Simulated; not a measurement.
# Zr2N2I2, r2SCAN: a self-consistent calculation at fixed positions

Program: an electronic-structure code (development build), plane waves with its own PAW datasets. The cell is a known structure type with other elements put in, at an estimated volume. It was generated, and needn't be a real material.

## Input

Lengths are in Å, energies in eV and positions fractional. Keys for the starting density, mixing and convergence are left out.

```yaml
crystal:
  lattice:
    - [4.362683, 0.0, 0.0]
    - [0.0, 3.795619, 0.0]
    - [0.0, 0.0, 9.222474]
  atoms:
    - { symbol: Zr, position: [0.0, 0.5, 0.095] }
    - { symbol: Zr, position: [0.5, 0.0, 0.905] }
    - { symbol: "N", position: [0.0, 0.0, 0.965] }
    - { symbol: "N", position: [0.5, 0.5, 0.035] }
    - { symbol: I, position: [0.0, 0.0, 0.35] }
    - { symbol: I, position: [0.5, 0.5, 0.65] }
kpoints:
  mp_grid: { grid: [4, 5, 2], shift: [0.5, 0.0, 0.5] }
magnetization:
  spin_polarized: false
scf:
  occupations: { method: cold, width: 0.0384 }
  lower_state_search: "off"
hamiltonian:
  pseudopotentials: { kind: paw }
  xc: r2scan
basis:
  ecutwfc: 500
```

## Result

- Free energy: -24225.0824 eV per cell, -4037.5137 eV per atom (its zero depends on the PAW datasets)
- Energy extrapolated to zero smearing: -24225.0824 eV per cell
- Valence electrons: 68
- k-points at the start of the run: 6
- Spin: not polarised

Electrons near each atom are the smooth valence density's integral over a sphere (radii in Å: Zr 1.40, N 1.02, I 1.40). The spheres may overlap, only waves up to 11 Å⁻¹ are summed, and the values aren't ionic charges.

| Atom | Electrons |
|---|---|
| Zr 1 | 9.93 |
| Zr 2 | 9.93 |
| N 3 | 4.90 |
| N 4 | 4.90 |
| I 5 | 15.14 |
| I 6 | 15.14 |

Long-wave Fourier components of the smooth valence density, as its integral over the cell times exp(-iG·r), in electrons:

| h k l | d, Å | Re | Im |
|---|---|---|---|
| 0 0 1 | 9.223 | 8.64 | 0.00 |
| 0 0 2 | 4.611 | 5.82 | 0.00 |
| 1 0 1 | 3.944 | 0.00 | -26.5 |
| 1 0 -1 | 3.944 | 0.00 | 26.5 |
| 0 1 1 | 3.510 | 0.00 | -9.27 |
| 0 1 -1 | 3.510 | 0.00 | 9.27 |
| 1 0 2 | 3.169 | 0.00 | 11.7 |
| 1 0 -2 | 3.169 | 0.00 | -11.7 |
| 0 0 3 | 3.074 | 23.0 | 0.00 |
| 0 1 2 | 2.930 | 0.00 | 32.3 |
| 0 1 -2 | 2.930 | 0.00 | -32.3 |
| 1 1 0 | 2.864 | 15.2 | 0.00 |
| 1 -1 0 | 2.864 | 15.2 | 0.00 |
| 1 1 1 | 2.735 | -13.2 | 0.00 |

This state isn't known to be the ground state.
